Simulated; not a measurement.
# Ba3Sb3Na3, r2SCAN: a self-consistent calculation at fixed positions

Program: an electronic-structure code (development build), plane waves with its own PAW datasets. The cell is a known structure type with other elements put in, then strained and with its atoms displaced. It was generated, and needn't be a real material.

## Input

Lengths are in Å, energies in eV and positions fractional. Keys for the starting density, mixing and convergence are left out.

```yaml
crystal:
  lattice:
    - [4.213235, 7.360116, -0.038406]
    - [-4.107521, 7.299082, 0.029145]
    - [-0.039782, -0.003149, 5.004967]
  atoms:
    - { symbol: Ba, position: [0.577348, 0.41698, 0.473229] }
    - { symbol: Ba, position: [0.413899, 0.004014, 0.504612] }
    - { symbol: Ba, position: [0.006363, 0.580342, 0.503718] }
    - { symbol: Sb, position: [0.331018, 0.331846, 0.005177] }
    - { symbol: Sb, position: [0.669778, 0.658069, 0.981149] }
    - { symbol: Na, position: [0.227071, 0.76103, 0.992554] }
    - { symbol: Na, position: [0.771572, 0.990914, 0.997416] }
    - { symbol: Na, position: [0.007685, 0.231237, 0.973871] }
    - { symbol: Sb, position: [0.997432, 0.999752, 0.495428] }
kpoints:
  mp_grid: { grid: [3, 3, 4], shift: [0.5, 0.5, 0.5] }
magnetization:
  spin_polarized: false
scf:
  occupations: { method: fermi_dirac, width: 0.021 }
  lower_state_search: "off"
hamiltonian:
  pseudopotentials: { kind: paw }
  xc: r2scan
basis:
  ecutwfc: 500
```

## Result

- Free energy: -41866.0741 eV per cell, -4651.7860 eV per atom (its zero depends on the PAW datasets)
- Energy extrapolated to zero smearing: -41866.0741 eV per cell
- Valence electrons: 102
- k-points at the start of the run: 18
- Spin: not polarised

Electrons near each atom are the smooth valence density's integral over a sphere (radii in Å: Ba 1.40, Sb 1.40, Na 1.40). The spheres may overlap, only waves up to 11 Å⁻¹ are summed, and the values aren't ionic charges.

| Atom | Electrons |
|---|---|
| Ba 1 | 7.36 |
| Ba 2 | 7.35 |
| Ba 3 | 7.36 |
| Sb 4 | 13.23 |
| Sb 5 | 13.20 |
| Na 6 | 8.29 |
| Na 7 | 8.28 |
| Na 8 | 8.29 |
| Sb 9 | 13.21 |

Long-wave Fourier components of the smooth valence density, as the integral over the cell of the density times exp(-iG·r), in electrons:

| h k l | d, Å | Re | Im |
|---|---|---|---|
| 1 1 0 | 7.329 | 3.84 | 0.93 |
| 1 0 0 | 7.281 | 5.10 | -0.82 |
| 0 1 0 | 7.191 | 3.39 | -0.22 |
| 0 0 1 | 5.005 | 16.5 | 1.74 |
| 2 1 0 | 4.240 | 22.0 | -1.94 |
| 1 2 0 | 4.187 | 20.2 | 4.95 |
| 1 -1 0 | 4.160 | 22.8 | 2.56 |
| 1 0 -1 | 4.152 | -8.20 | -1.33 |
| 1 1 -1 | 4.135 | -12.5 | 1.32 |
| 0 1 1 | 4.133 | -11.3 | 0.50 |
| 1 1 1 | 4.131 | -7.33 | -1.58 |
| 1 0 1 | 4.096 | -9.50 | 1.20 |
| 0 1 -1 | 4.082 | -9.03 | 0.02 |
| 2 2 0 | 3.664 | 1.92 | 1.13 |

This state isn't known to be the ground state.
